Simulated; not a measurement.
# LuZn, PBE0: a self-consistent calculation at fixed positions

Program: an electronic-structure code (development build), plane waves with its own PAW datasets. The cell is a known structure type with other elements put in, at an estimated volume. It was generated, and needn't be a real material.

## Input

Lengths are in Å, energies in eV and positions fractional. Keys for the starting density, mixing and convergence are left out.

```yaml
crystal:
  lattice:
    - [3.527466, 0.0, 0.0]
    - [0.0, 3.527466, 0.0]
    - [0.0, 0.0, 3.527466]
  atoms:
    - { symbol: Lu, position: [0.0, 0.0, 0.0] }
    - { symbol: Zn, position: [0.5, 0.5, 0.5] }
kpoints:
  mp_grid: { grid: [3, 3, 3], shift: [0, 0, 0] }
magnetization:
  spin_polarized: false
scf:
  occupations: { method: gaussian, width: 0.0148 }
hamiltonian:
  pseudopotentials: { kind: paw }
  xc: pbe0
basis:
  ecutwfc: 420
```

## Result

The hybrid ran on the mesh above. Its free energy and density were then corrected to a 5×5×5 mesh, by adding the change that a PBE run showed between the two meshes.

- Free energy: -18049.5455 eV per cell, -9024.7727 eV per atom (its zero depends on the PAW datasets)
- Valence electrons: 37
- k-points at the start of the run: 4
- Spin: not polarised

Electrons near each atom are the smooth valence density's integral over a sphere (radii in Å: Lu 1.40, Zn 1.40). The spheres may overlap, only waves up to 11 Å⁻¹ are summed, and the values aren't ionic charges.

| Atom | Electrons |
|---|---|
| Lu 1 | 22.84 |
| Zn 2 | 11.35 |

Long-wave Fourier components of the smooth valence density, as its integral over the cell times exp(-iG·r), in electrons:

| h k l | d, Å | Re | Im |
|---|---|---|---|
| 0 0 1 | 3.527 | 9.40 | 0.00 |
| 0 1 0 | 3.527 | 9.40 | 0.00 |
| 1 0 0 | 3.527 | 9.40 | 0.00 |
| 0 1 1 | 2.494 | 22.7 | 0.00 |
| 0 1 -1 | 2.494 | 22.7 | 0.00 |
| 1 0 1 | 2.494 | 22.7 | 0.00 |
| 1 0 -1 | 2.494 | 22.7 | 0.00 |
| 1 1 0 | 2.494 | 22.7 | 0.00 |
| 1 -1 0 | 2.494 | 22.7 | 0.00 |
| 1 1 1 | 2.037 | 6.47 | 0.00 |
| 1 1 -1 | 2.037 | 6.47 | 0.00 |
| 1 -1 1 | 2.037 | 6.47 | 0.00 |
| 1 -1 -1 | 2.037 | 6.47 | 0.00 |
| 0 0 2 | 1.764 | 16.6 | 0.00 |

A later search on this cell and these settings reached a state 40 meV per atom lower, so the state above isn't the ground state.
